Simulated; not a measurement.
# Ba3P2O8, a composed functional: a self-consistent calculation at fixed positions

Program: an electronic-structure code (development build), plane waves with its own PAW datasets. The cell is disordered. It was generated, and needn't be a real material.

## Input

Lengths are in Å, energies in eV and positions fractional. Keys for the starting density, mixing and convergence are left out.

```yaml
crystal:
  lattice:
    - [6.392445, 0.145469, -0.85847]
    - [-0.906884, 5.780209, -0.4572]
    - [-0.277385, -1.151826, 5.644025]
  atoms:
    - { symbol: Ba, position: [0.122181, 0.100981, 0.35323] }
    - { symbol: Ba, position: [0.73391, 0.775699, 0.6238] }
    - { symbol: Ba, position: [0.258138, 0.656244, 0.858143] }
    - { symbol: P, position: [0.618358, 0.258723, 0.776827] }
    - { symbol: P, position: [0.394821, 0.255287, 0.041114] }
    - { symbol: O, position: [0.661549, 0.007048, 0.182386] }
    - { symbol: O, position: [0.886405, 0.337716, 0.64722] }
    - { symbol: O, position: [0.619232, 0.540372, 0.076217] }
    - { symbol: O, position: [0.714616, 0.308729, 0.181795] }
    - { symbol: O, position: [0.109135, 0.086536, 0.815368] }
    - { symbol: O, position: [0.889626, 0.654567, 0.211753] }
    - { symbol: O, position: [0.110508, 0.507975, 0.222207] }
    - { symbol: O, position: [0.337893, 0.734126, 0.351719] }
kpoints:
  mp_grid: { grid: [3, 3, 4], shift: [0.0, 0.0, 0.0] }
magnetization:
  spin_polarized: false
scf:
  occupations: { method: fermi_dirac, width: 0.0864 }
  lower_state_search: "off"
hamiltonian:
  pseudopotentials: { kind: paw }
  xc: { exchange: { b88: 0.9, pbe: 0.1 }, correlation: pbe }
basis:
  ecutwfc: 420
```

## Result

- Free energy: -23965.3210 eV per cell, -1843.4862 eV per atom (its zero depends on the PAW datasets)
- Energy extrapolated to zero smearing: -23965.2278 eV per cell
- Valence electrons: 88
- k-points at the start of the run: 19
- Spin: not polarised

Electrons near each atom are the smooth valence density's integral over a sphere (radii in Å: Ba 1.40, P 1.39, O 0.95). The spheres may overlap, only waves up to 11 Å⁻¹ are summed, and the values aren't ionic charges.

| Atom | Electrons |
|---|---|
| Ba 1 | 7.43 |
| Ba 2 | 7.39 |
| Ba 3 | 7.42 |
| P 4 | 4.50 |
| P 5 | 4.76 |
| O 6 | 5.40 |
| O 7 | 5.48 |
| O 8 | 5.56 |
| O 9 | 5.45 |
| O 10 | 5.53 |
| O 11 | 5.43 |
| O 12 | 5.37 |
| O 13 | 5.46 |

Long-wave Fourier components of the smooth valence density, as the integral over the cell of the density times exp(-iG·r), in electrons:

| h k l | d, Å | Re | Im |
|---|---|---|---|
| 1 0 0 | 6.242 | 4.39 | 4.40 |
| 0 1 0 | 5.567 | -6.29 | -0.08 |
| 0 0 1 | 5.419 | 6.48 | -10.9 |
| 1 0 -1 | 4.638 | -9.28 | -1.56 |
| 0 1 -1 | 4.623 | -9.05 | -7.50 |
| 1 -1 0 | 4.580 | -3.50 | 0.62 |
| 1 1 0 | 3.829 | 4.02 | -6.04 |
| 1 1 -1 | 3.794 | -1.93 | 3.01 |
| 1 0 1 | 3.702 | -4.14 | 2.35 |
| 1 -1 1 | 3.641 | -1.34 | 0.32 |
| 0 1 1 | 3.413 | -1.17 | 1.50 |
| 1 -1 -1 | 3.371 | 2.61 | -11.6 |
| 2 0 0 | 3.121 | -10.8 | -10.2 |
| 2 0 -1 | 3.012 | 4.04 | -10.2 |

This state isn't known to be the ground state.
